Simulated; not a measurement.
# Y2Ca3Cd2P4, r2SCAN: a self-consistent calculation at fixed positions

Program: an electronic-structure code (development build), plane waves with its own PAW datasets. The cell is a known structure type with other elements put in, at an estimated volume. It was generated, and needn't be a real material.

## Input

Lengths are in Å, energies in eV and positions fractional. Keys for the starting density, mixing and convergence are left out.

```yaml
crystal:
  lattice:
    - [4.380667, 0.0, 0.0]
    - [-2.190333, 3.793773, 0.0]
    - [0.0, 0.0, 15.859013]
  atoms:
    - { symbol: "Y", position: [0.3333, 0.6667, 0.1353] }
    - { symbol: "Y", position: [0.6667, 0.3333, 0.8647] }
    - { symbol: Ca, position: [0.0, 0.0, 0.0] }
    - { symbol: Cd, position: [0.3333, 0.6667, 0.5615] }
    - { symbol: Cd, position: [0.6667, 0.3333, 0.4385] }
    - { symbol: P, position: [0.3333, 0.6667, 0.8668] }
    - { symbol: P, position: [0.6667, 0.3333, 0.1332] }
    - { symbol: Ca, position: [0.0, 0.0, 0.2697] }
    - { symbol: Ca, position: [0.0, 0.0, 0.7303] }
    - { symbol: P, position: [0.3333, 0.6667, 0.3883] }
    - { symbol: P, position: [0.6667, 0.3333, 0.6117] }
kpoints:
  mp_grid: { grid: [5, 5, 2], shift: [0.0, 0.0, 0.5] }
magnetization:
  spin_polarized: false
scf:
  occupations: { method: fermi_dirac }
  lower_state_search: "off"
hamiltonian:
  pseudopotentials: { kind: paw }
  xc: r2scan
basis:
  ecutwfc: 500
```

## Result

- Free energy: -32762.8576 eV per cell, -2978.4416 eV per atom (its zero depends on the PAW datasets)
- Energy extrapolated to zero smearing: -32762.7480 eV per cell
- Valence electrons: 112
- k-points at the start of the run: 15
- Spin: not polarised

Electrons near each atom are the smooth valence density's integral over a sphere (radii in Å: Y 1.40, Ca 1.40, Cd 1.40, P 1.39). The spheres may overlap, only waves up to 11 Å⁻¹ are summed, and the values aren't ionic charges.

| Atom | Electrons |
|---|---|
| Y 1 | 9.26 |
| Y 2 | 9.26 |
| Ca 3 | 8.47 |
| Cd 4 | 18.76 |
| Cd 5 | 18.76 |
| P 6 | 4.78 |
| P 7 | 4.78 |
| Ca 8 | 8.39 |
| Ca 9 | 8.39 |
| P 10 | 4.47 |
| P 11 | 4.47 |

Long-wave Fourier components of the smooth valence density, as its integral over the cell times exp(-iG·r), in electrons:

| h k l | d, Å | Re | Im |
|---|---|---|---|
| 0 0 1 | 15.859 | -16.0 | 0.00 |
| 0 0 2 | 7.929 | 16.5 | 0.00 |
| 0 0 3 | 5.286 | -16.3 | 0.00 |
| 0 0 4 | 3.965 | -5.14 | 0.00 |
| 0 1 0 | 3.794 | -7.74 | 0.00 |
| 1 0 0 | 3.794 | -7.74 | 0.00 |
| 1 -1 0 | 3.794 | -7.77 | 0.00 |
| 0 1 1 | 3.690 | 12.9 | 0.00 |
| 0 1 -1 | 3.690 | 16.8 | 0.00 |
| 1 0 1 | 3.690 | 16.8 | 0.00 |
| 1 0 -1 | 3.690 | 12.9 | 0.00 |
| 1 -1 1 | 3.690 | 12.9 | 0.00 |
| 1 -1 -1 | 3.690 | 16.8 | 0.00 |
| 0 1 2 | 3.422 | 4.34 | 0.00 |

This state isn't known to be the ground state.
